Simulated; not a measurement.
# TiPt3, PBE: a self-consistent calculation at fixed positions

Program: an electronic-structure code (development build), plane waves with its own PAW datasets. The cell matches entry 1539263 of the Crystallography Open Database, at 1.010 times its volume per atom.

## Input

Lengths are in Å, energies in eV and positions fractional. Keys for the starting density, mixing and convergence are left out.

```yaml
crystal:
  lattice:
    - [3.909778, 0.0, 0.0]
    - [0.0, 3.909778, 0.0]
    - [0.0, 0.0, 3.909778]
  atoms:
    - { symbol: Ti, position: [0.0, 0.0, 0.0] }
    - { symbol: Pt, position: [0.0, 0.5, 0.5] }
    - { symbol: Pt, position: [0.5, 0.0, 0.5] }
    - { symbol: Pt, position: [0.5, 0.5, 0.0] }
kpoints:
  mp_grid: { grid: [5, 5, 5], shift: [0.5, 0.5, 0.5] }
magnetization:
  spin_polarized: false
scf:
  occupations: { method: fermi_dirac }
  lower_state_search: "off"
hamiltonian:
  pseudopotentials: { kind: paw }
  xc: pbe
basis:
  ecutwfc: 420
```

## Result

- Free energy: -40072.1313 eV per cell, -10018.0328 eV per atom (its zero depends on the PAW datasets)
- Energy extrapolated to zero smearing: -40072.1010 eV per cell
- Valence electrons: 66
- k-points at the start of the run: 10
- Spin: not polarised

Electrons near each atom are the smooth valence density's integral over a sphere (radii in Å: Ti 1.40, Pt 1.40). The spheres may overlap, only waves up to 11 Å⁻¹ are summed, and the values aren't ionic charges.

| Atom | Electrons |
|---|---|
| Ti 1 | 11.03 |
| Pt 2 | 17.18 |
| Pt 3 | 17.18 |
| Pt 4 | 17.18 |

Long-wave Fourier components of the smooth valence density, as its integral over the cell times exp(-iG·r), in electrons:

| h k l | d, Å | Re | Im |
|---|---|---|---|
| 0 0 1 | 3.910 | -4.55 | 0.00 |
| 0 1 0 | 3.910 | -4.55 | 0.00 |
| 1 0 0 | 3.910 | -4.55 | 0.00 |
| 0 1 1 | 2.765 | -3.25 | 0.00 |
| 0 1 -1 | 2.765 | -3.25 | 0.00 |
| 1 0 1 | 2.765 | -3.25 | 0.00 |
| 1 0 -1 | 2.765 | -3.25 | 0.00 |
| 1 1 0 | 2.765 | -3.25 | 0.00 |
| 1 -1 0 | 2.765 | -3.25 | 0.00 |
| 1 1 1 | 2.257 | 28.6 | 0.00 |
| 1 1 -1 | 2.257 | 28.6 | 0.00 |
| 1 -1 1 | 2.257 | 28.6 | 0.00 |
| 1 -1 -1 | 2.257 | 28.6 | 0.00 |
| 0 0 2 | 1.955 | 22.9 | 0.00 |

This state isn't known to be the ground state.
